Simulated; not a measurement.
# ThPb3, a composed functional: a self-consistent calculation at fixed positions

Program: an electronic-structure code (development build), plane waves with its own PAW datasets. The cell is disordered. It was generated, and needn't be a real material.

## Input

Lengths are in Å, energies in eV and positions fractional. Keys for the starting density, mixing and convergence are left out.

```yaml
crystal:
  lattice:
    - [5.444481, 0.578703, -0.597338]
    - [-0.669925, 5.11764, -1.06639]
    - [-0.452128, 0.262232, 4.544003]
  atoms:
    - { symbol: Th, position: [0.668519, 0.057588, 0.415653] }
    - { symbol: Pb, position: [0.501266, 0.561749, 0.863566] }
    - { symbol: Pb, position: [0.116014, 0.52614, 0.296666] }
    - { symbol: Pb, position: [0.109354, 0.989215, 0.992463] }
kpoints:
  mp_grid: { grid: [4, 4, 4], shift: [0.0, 0.5, 0.0] }
magnetization:
  spin_polarized: false
scf:
  occupations: { method: fermi_dirac, width: 0.0109 }
  lower_state_search: "off"
hamiltonian:
  pseudopotentials: { kind: paw }
  xc: { exchange: r2scan, correlation: pbesol }
basis:
  ecutwfc: 500
```

## Result

- Free energy: -49066.4647 eV per cell, -12266.6162 eV per atom (its zero depends on the PAW datasets)
- Energy extrapolated to zero smearing: -49066.4642 eV per cell
- Valence electrons: 54
- k-points at the start of the run: 32
- Spin: not polarised

Electrons near each atom are the smooth valence density's integral over a sphere (radii in Å: Th 1.40, Pb 1.40). The spheres may overlap, only waves up to 11 Å⁻¹ are summed, and the values aren't ionic charges.

| Atom | Electrons |
|---|---|
| Th 1 | 8.43 |
| Pb 2 | 12.11 |
| Pb 3 | 12.10 |
| Pb 4 | 12.20 |

Long-wave Fourier components of the smooth valence density, as its integral over the cell times exp(-iG·r), in electrons:

| h k l | d, Å | Re | Im |
|---|---|---|---|
| 1 0 0 | 5.395 | 1.92 | -7.56 |
| 0 1 0 | 5.221 | -2.78 | 4.03 |
| 0 0 1 | 4.441 | 8.29 | -4.95 |
| 1 0 -1 | 3.828 | 4.65 | 3.70 |
| 1 -1 0 | 3.808 | 3.40 | 5.57 |
| 1 1 0 | 3.699 | 9.26 | 3.54 |
| 0 1 -1 | 3.635 | 4.02 | 3.85 |
| 1 1 -1 | 3.240 | 2.77 | -23.5 |
| 0 1 1 | 3.176 | 0.34 | 3.77 |
| 1 0 1 | 3.133 | -2.21 | -16.6 |
| 1 -1 -1 | 2.954 | 10.9 | -19.2 |
| 1 -1 1 | 2.831 | 16.2 | 6.27 |
| 2 0 0 | 2.697 | 7.22 | -15.7 |
| 0 2 0 | 2.611 | 19.1 | -7.42 |

This state isn't known to be the ground state.
